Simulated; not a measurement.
# Cr2P2Se2, ωPBEh: a self-consistent calculation at fixed positions

Program: an electronic-structure code (development build), plane waves with its own PAW datasets. The cell is a known structure type with other elements put in, at an estimated volume. It was generated, and needn't be a real material.

## Input

Lengths are in Å, energies in eV and positions fractional. Keys for the starting density, mixing and convergence are left out.

```yaml
crystal:
  lattice:
    - [0.0, 0.0, 4.664419]
    - [3.349558, 0.0, 0.0]
    - [1.674779, 5.964768, -2.33221]
  atoms:
    - { symbol: Cr, position: [0.6188, 0.8812, 0.2376], spin: 3.0 }
    - { symbol: Cr, position: [0.3812, 0.1188, 0.7624], spin: 3.0 }
    - { symbol: P, position: [0.221, 0.5, 0.0] }
    - { symbol: P, position: [0.779, 0.5, 0.0] }
    - { symbol: Se, position: [0.211, 0.789, 0.422] }
    - { symbol: Se, position: [0.789, 0.211, 0.578] }
kpoints:
  mp_grid: { grid: [4, 6, 3], shift: [0, 0, 0] }
magnetization:
  spin_polarized: true
scf:
  occupations: { method: fermi_dirac }
hamiltonian:
  pseudopotentials: { kind: paw }
  xc: wpbeh
total_charge: -2
basis:
  ecutwfc: 420
```

## Result

- Free energy: -19182.2655 eV per cell, -3197.0443 eV per atom (its zero depends on the PAW datasets)
- Energy extrapolated to zero smearing: -19182.2429 eV per cell
- Valence electrons: 72
- k-points at the start of the run: 38
- Spin: collinear
- Total spin moment of the cell: about 5.7 μB

Electrons near each atom are the smooth valence density's integral over a sphere (radii in Å: Cr 1.40, P 1.39, Se 1.40). The spheres may overlap, only waves up to 11 Å⁻¹ are summed, and the values aren't ionic charges. The spin moments are the program's own, from other spheres that don't overlap.

| Atom | Electrons | Spin moment, μB |
|---|---|---|
| Cr 1 | 13.71 | 3.10 |
| Cr 2 | 13.71 | 3.10 |
| P 3 | 5.20 | -0.10 |
| P 4 | 5.20 | -0.10 |
| Se 5 | 15.40 | -0.24 |
| Se 6 | 15.40 | -0.24 |

Long-wave Fourier components of the smooth valence density, as its integral over the cell times exp(-iG·r), in electrons:

| h k l | d, Å | Re | Im |
|---|---|---|---|
| 0 0 1 | 5.965 | -15.6 | 0.00 |
| 1 0 0 | 4.344 | -9.25 | 0.00 |
| 1 0 -1 | 4.344 | -9.25 | 0.00 |
| 0 1 0 | 3.225 | 15.9 | 0.00 |
| 0 1 1 | 3.225 | 15.9 | 0.00 |
| 1 0 -2 | 3.026 | -2.33 | 0.00 |
| 1 0 1 | 3.026 | -2.33 | 0.00 |
| 0 0 2 | 2.982 | -2.97 | 0.00 |
| 1 1 0 | 2.721 | 2.23 | 0.00 |
| 1 -1 -1 | 2.721 | 2.23 | 0.00 |
| 0 1 2 | 2.562 | -25.9 | 0.00 |
| 0 1 -1 | 2.562 | -25.9 | 0.00 |
| 1 1 1 | 2.475 | -18.4 | 0.00 |
| 1 1 -1 | 2.475 | -18.4 | 0.00 |

This state isn't known to be the ground state.
